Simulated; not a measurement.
# MnZnSr2P6, a composed functional: a self-consistent calculation at fixed positions

Program: an electronic-structure code (development build), plane waves with its own PAW datasets. The cell is a known structure type with other elements put in, at an estimated volume. It was generated, and needn't be a real material.

## Input

Lengths are in Å, energies in eV and positions fractional. Keys for the starting density, mixing and convergence are left out.

```yaml
crystal:
  lattice:
    - [0.0, 4.484345, 4.484345]
    - [4.484345, 0.0, 4.484345]
    - [4.484345, 4.484345, 0.0]
  atoms:
    - { symbol: Mn, position: [0.0, 0.0, 0.0] }
    - { symbol: Zn, position: [0.5, 0.5, 0.5] }
    - { symbol: Sr, position: [0.25, 0.25, 0.25] }
    - { symbol: Sr, position: [0.75, 0.75, 0.75] }
    - { symbol: P, position: [0.75, 0.25, 0.25] }
    - { symbol: P, position: [0.25, 0.75, 0.25] }
    - { symbol: P, position: [0.25, 0.75, 0.75] }
    - { symbol: P, position: [0.75, 0.25, 0.75] }
    - { symbol: P, position: [0.25, 0.25, 0.75] }
    - { symbol: P, position: [0.75, 0.75, 0.25] }
kpoints:
  mp_grid: { grid: [2, 2, 2], shift: [0, 0, 0] }
magnetization:
  spin_polarized: false
scf:
  occupations: { method: fermi_dirac }
hamiltonian:
  pseudopotentials: { kind: paw }
  xc: { exchange: pbe, correlation: pbe, exx: { coeff: 0.353 } }
basis:
  ecutwfc: 420
```

## Result

The hybrid ran on the mesh above. Its free energy and density were then corrected to a 4×4×4 mesh, by adding the change that a PBE run showed between the two meshes.

- Free energy: -18846.7985 eV per cell, -1884.6798 eV per atom (its zero depends on the PAW datasets)
- Valence electrons: 77
- k-points at the start of the run: 3
- Spin: not polarised

Electrons near each atom are the smooth valence density's integral over a sphere (radii in Å: Mn 1.40, Zn 1.40, Sr 1.40, P 1.39). The spheres may overlap, only waves up to 11 Å⁻¹ are summed, and the values aren't ionic charges.

| Atom | Electrons |
|---|---|
| Mn 1 | 15.58 |
| Zn 2 | 12.33 |
| Sr 3 | 8.04 |
| Sr 4 | 8.04 |
| P 5 | 4.50 |
| P 6 | 4.50 |
| P 7 | 4.50 |
| P 8 | 4.50 |
| P 9 | 4.50 |
| P 10 | 4.50 |

Long-wave Fourier components of the smooth valence density, as its integral over the cell times exp(-iG·r), in electrons:

| h k l | d, Å | Re | Im |
|---|---|---|---|
| 0 0 1 | 5.178 | 2.71 | 0.00 |
| 0 1 0 | 5.178 | 2.71 | 0.00 |
| 1 0 0 | 5.178 | 2.71 | 0.00 |
| 1 1 1 | 5.178 | 2.71 | 0.00 |
| 0 1 1 | 4.484 | 15.6 | 0.00 |
| 1 0 1 | 4.484 | 15.6 | 0.00 |
| 1 1 0 | 4.484 | 15.6 | 0.00 |
| 1 2 1 | 3.171 | 25.4 | 0.00 |
| 2 1 1 | 3.171 | 25.4 | 0.00 |
| 0 1 -1 | 3.171 | 25.4 | 0.00 |
| 1 0 -1 | 3.171 | 25.4 | 0.00 |
| 1 1 2 | 3.171 | 25.4 | 0.00 |
| 1 -1 0 | 3.171 | 25.4 | 0.00 |
| 1 1 -1 | 2.704 | 1.86 | 0.00 |

This state isn't known to be the ground state.
